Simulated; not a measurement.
# I6Cs2Pt, r2SCAN: a self-consistent calculation at fixed positions

Program: an electronic-structure code (development build), plane waves with its own PAW datasets. The cell is disordered. It was generated, and needn't be a real material.

## Input

Lengths are in Å, energies in eV and positions fractional. Keys for the starting density, mixing and convergence are left out.

```yaml
crystal:
  lattice:
    - [7.068638, 0.603164, -0.243703]
    - [0.557418, 8.320153, -0.511828]
    - [-0.213023, 0.375091, 6.445132]
  atoms:
    - { symbol: I, position: [0.853847, 0.678806, 0.910259] }
    - { symbol: I, position: [0.213615, 0.6895, 0.210415] }
    - { symbol: I, position: [0.531522, 0.160131, 0.707119] }
    - { symbol: I, position: [0.441968, 0.961159, 0.086164] }
    - { symbol: I, position: [0.548144, 0.79076, 0.516344] }
    - { symbol: I, position: [0.088551, 0.487, 0.569219] }
    - { symbol: Cs, position: [0.05391, 0.010701, 0.628394] }
    - { symbol: Cs, position: [0.651021, 0.366276, 0.220585] }
    - { symbol: Pt, position: [0.160982, 0.276517, 0.137658] }
kpoints:
  mp_grid: { grid: [3, 2, 3], shift: [0.0, 0.0, 0.0] }
magnetization:
  spin_polarized: false
scf:
  occupations: { method: fermi_dirac }
  lower_state_search: "off"
hamiltonian:
  pseudopotentials: { kind: paw }
  xc: r2scan
basis:
  ecutwfc: 500
```

## Result

- Free energy: -69077.9401 eV per cell, -7675.3267 eV per atom (its zero depends on the PAW datasets)
- Energy extrapolated to zero smearing: -69077.8584 eV per cell
- Valence electrons: 138
- k-points at the start of the run: 10
- Spin: not polarised

Electrons near each atom are the smooth valence density's integral over a sphere (radii in Å: I 1.40, Cs 1.40, Pt 1.40). The spheres may overlap, only waves up to 11 Å⁻¹ are summed, and the values aren't ionic charges.

| Atom | Electrons |
|---|---|
| I 1 | 15.02 |
| I 2 | 15.01 |
| I 3 | 15.11 |
| I 4 | 14.97 |
| I 5 | 15.04 |
| I 6 | 15.00 |
| Cs 7 | 6.68 |
| Cs 8 | 6.69 |
| Pt 9 | 16.64 |

Long-wave Fourier components of the smooth valence density, as the integral over the cell of the density times exp(-iG·r), in electrons:

| h k l | d, Å | Re | Im |
|---|---|---|---|
| 0 1 0 | 8.256 | -1.01 | 10.3 |
| 1 0 0 | 7.001 | -6.93 | -19.1 |
| 0 0 1 | 6.447 | 3.56 | -5.79 |
| 1 1 0 | 5.795 | -42.3 | 1.69 |
| 0 1 1 | 5.091 | 8.56 | 3.76 |
| 0 1 -1 | 5.071 | 3.20 | -9.23 |
| 1 -1 0 | 4.977 | -25.3 | 2.81 |
| 1 0 -1 | 4.896 | 28.5 | -2.08 |
| 1 0 1 | 4.602 | -20.6 | -2.98 |
| 1 1 -1 | 4.418 | 5.13 | 11.3 |
| 1 1 1 | 4.210 | -23.2 | -15.1 |
| 0 2 0 | 4.128 | -18.7 | -7.19 |
| 1 -1 -1 | 4.032 | -9.17 | -26.2 |
| 1 -1 1 | 3.854 | 19.4 | -15.5 |

This state isn't known to be the ground state.
